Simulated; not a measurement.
# B8Ir6Sc2, PBE: a self-consistent calculation at fixed positions

Program: an electronic-structure code (development build), plane waves with its own PAW datasets. The cell is disordered. It was generated, and needn't be a real material.

## Input

Lengths are in Å, energies in eV and positions fractional. Keys for the starting density, mixing and convergence are left out.

```yaml
crystal:
  lattice:
    - [5.198848, 0.583616, -1.278183]
    - [0.255702, 6.07805, -0.234242]
    - [0.767836, -0.115829, 6.015502]
  atoms:
    - { symbol: B, position: [0.643806, 0.331354, 0.413155] }
    - { symbol: B, position: [0.74532, 0.49803, 0.762727] }
    - { symbol: B, position: [0.389815, 0.421389, 0.794591] }
    - { symbol: B, position: [0.663315, 0.284424, 0.98325] }
    - { symbol: B, position: [0.942449, 0.063106, 0.038183] }
    - { symbol: B, position: [0.821012, 0.568667, 0.410626] }
    - { symbol: Ir, position: [0.328609, 0.111649, 0.97795] }
    - { symbol: Ir, position: [0.151716, 0.232949, 0.350809] }
    - { symbol: Ir, position: [0.13238, 0.757165, 0.849682] }
    - { symbol: Ir, position: [0.11552, 0.782009, 0.406359] }
    - { symbol: Ir, position: [0.366749, 0.500151, 0.153484] }
    - { symbol: Ir, position: [0.94252, 0.133715, 0.683441] }
    - { symbol: Sc, position: [0.576303, 0.865909, 0.601839] }
    - { symbol: Sc, position: [0.712771, 0.761516, 0.069808] }
    - { symbol: B, position: [0.814505, 0.062891, 0.313418] }
    - { symbol: B, position: [0.065227, 0.45744, 0.64298] }
kpoints:
  mp_grid: { grid: [4, 3, 3], shift: [0.5, 0.5, 0.0] }
magnetization:
  spin_polarized: false
scf:
  occupations: { method: gaussian, width: 0.0335 }
  lower_state_search: "off"
hamiltonian:
  pseudopotentials: { kind: paw }
  xc: pbe
basis:
  ecutwfc: 420
```

## Result

- Free energy: -77126.3628 eV per cell, -4820.3977 eV per atom (its zero depends on the PAW datasets)
- Energy extrapolated to zero smearing: -77126.3585 eV per cell
- Valence electrons: 148
- k-points at the start of the run: 18
- Spin: not polarised

Electrons near each atom are the smooth valence density's integral over a sphere (radii in Å: B 1.15, Ir 1.40, Sc 1.40). The spheres may overlap, only waves up to 11 Å⁻¹ are summed, and the values aren't ionic charges.

| Atom | Electrons |
|---|---|
| B 1 | 2.76 |
| B 2 | 2.79 |
| B 3 | 2.92 |
| B 4 | 2.94 |
| B 5 | 3.13 |
| B 6 | 2.92 |
| Ir 7 | 16.33 |
| Ir 8 | 16.20 |
| Ir 9 | 16.28 |
| Ir 10 | 16.14 |
| Ir 11 | 16.39 |
| Ir 12 | 16.42 |
| Sc 13 | 9.67 |
| Sc 14 | 9.93 |
| B 15 | 3.09 |
| B 16 | 3.15 |

Long-wave Fourier components of the smooth valence density, as its integral over the cell times exp(-iG·r), in electrons:

| h k l | d, Å | Re | Im |
|---|---|---|---|
| 0 0 1 | 6.021 | 4.73 | -1.61 |
| 0 1 0 | 6.008 | 12.0 | 3.14 |
| 1 0 0 | 5.286 | 17.1 | -27.8 |
| 0 1 -1 | 4.328 | -0.12 | -13.6 |
| 1 1 0 | 4.309 | 7.69 | 3.30 |
| 1 0 -1 | 4.205 | -8.37 | -15.6 |
| 0 1 1 | 4.182 | -7.57 | 15.7 |
| 1 0 1 | 3.775 | -29.2 | 0.74 |
| 1 1 -1 | 3.709 | -11.2 | 0.54 |
| 1 -1 0 | 3.698 | 15.7 | 2.95 |
| 1 1 1 | 3.331 | 0.54 | 14.4 |
| 1 -1 -1 | 3.231 | 6.12 | 4.17 |
| 1 -1 1 | 3.077 | 9.15 | -26.6 |
| 0 0 2 | 3.011 | 3.02 | 5.88 |

This state isn't known to be the ground state.
